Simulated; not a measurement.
# Na4Sr2Sb8, a composed functional: a self-consistent calculation at fixed positions

Program: an electronic-structure code (development build), plane waves with its own PAW datasets. The cell is a slab in vacuum. It was generated, and needn't be a real material.

## Input

Lengths are in Å, energies in eV and positions fractional. Keys for the starting density, mixing and convergence are left out.

```yaml
crystal:
  lattice:
    - [6.719782, 0.0, 0.0]
    - [0.170956, 6.635624, 0.0]
    - [0.0, 0.0, 25.8137677]
  atoms:
    - { symbol: Na, position: [0.211597, 0.098947, 0.4076722] }
    - { symbol: Na, position: [0.320642, 0.567355, 0.32928165] }
    - { symbol: Na, position: [0.853723, 0.832916, 0.33732673] }
    - { symbol: Na, position: [0.722999, 0.279178, 0.41082842] }
    - { symbol: Sr, position: [0.872947, 0.490687, 0.55958805] }
    - { symbol: Sr, position: [0.321906, 0.931601, 0.54845184] }
    - { symbol: Sb, position: [0.806, 0.009095, 0.5149495] }
    - { symbol: Sb, position: [0.872322, 0.01168, 0.60712314] }
    - { symbol: Sb, position: [0.305876, 0.457591, 0.62567204] }
    - { symbol: Sb, position: [0.406938, 0.392541, 0.50263722] }
    - { symbol: Sb, position: [0.070726, 0.686295, 0.44397952] }
    - { symbol: Sb, position: [0.61288, 0.739555, 0.66800494] }
    - { symbol: Sb, position: [0.150668, 0.747835, 0.67071835] }
    - { symbol: Sb, position: [0.585269, 0.682068, 0.46217431] }
kpoints:
  mp_grid: { grid: [3, 3, 1], shift: [0.0, 0.5, 0.0] }
magnetization:
  spin_polarized: false
scf:
  occupations: { method: cold, width: 0.0242 }
  lower_state_search: "off"
hamiltonian:
  pseudopotentials: { kind: paw }
  xc: { exchange: { rpbe: 0.32, slater: 0.68 }, correlation: pbesol }
efield:
  axis: 3
  dipole_correction: true
basis:
  ecutwfc: 420
```

## Result

- Free energy: -63633.8838 eV per cell, -4545.2774 eV per atom (its zero depends on the PAW datasets)
- Energy extrapolated to zero smearing: -63633.8832 eV per cell
- Valence electrons: 176
- k-points at the start of the run: 5
- Spin: not polarised

Electrons near each atom are the smooth valence density's integral over a sphere (radii in Å: Na 1.40, Sr 1.40, Sb 1.40). The spheres may overlap, only waves up to 11 Å⁻¹ are summed, and the values aren't ionic charges.

| Atom | Electrons |
|---|---|
| Na 1 | 8.22 |
| Na 2 | 8.17 |
| Na 3 | 8.19 |
| Na 4 | 8.24 |
| Sr 5 | 8.02 |
| Sr 6 | 8.03 |
| Sb 7 | 13.30 |
| Sb 8 | 13.29 |
| Sb 9 | 13.21 |
| Sb 10 | 13.20 |
| Sb 11 | 13.01 |
| Sb 12 | 12.97 |
| Sb 13 | 13.17 |
| Sb 14 | 13.23 |

Long-wave Fourier components of the smooth valence density, as its integral over the cell times exp(-iG·r), in electrons:

| h k l | d, Å | Re | Im |
|---|---|---|---|
| 0 0 1 | 25.814 | -137 | 20.3 |
| 0 0 2 | 12.907 | 53.7 | -21.0 |
| 0 0 3 | 8.605 | 9.09 | 2.06 |
| 1 0 0 | 6.718 | 0.57 | -1.11 |
| 0 1 0 | 6.636 | -7.30 | 37.5 |
| 1 0 1 | 6.501 | 2.75 | -3.68 |
| 1 0 -1 | 6.501 | -2.11 | -1.40 |
| 0 0 4 | 6.453 | -16.8 | 18.8 |
| 0 1 1 | 6.427 | -7.22 | -18.9 |
| 0 1 -1 | 6.427 | 15.5 | -22.6 |
| 1 0 2 | 5.959 | -5.11 | 9.57 |
| 1 0 -2 | 5.959 | -1.51 | 9.52 |
| 0 1 2 | 5.901 | 9.59 | -14.5 |
| 0 1 -2 | 5.901 | -6.16 | -7.17 |

This state isn't known to be the ground state.
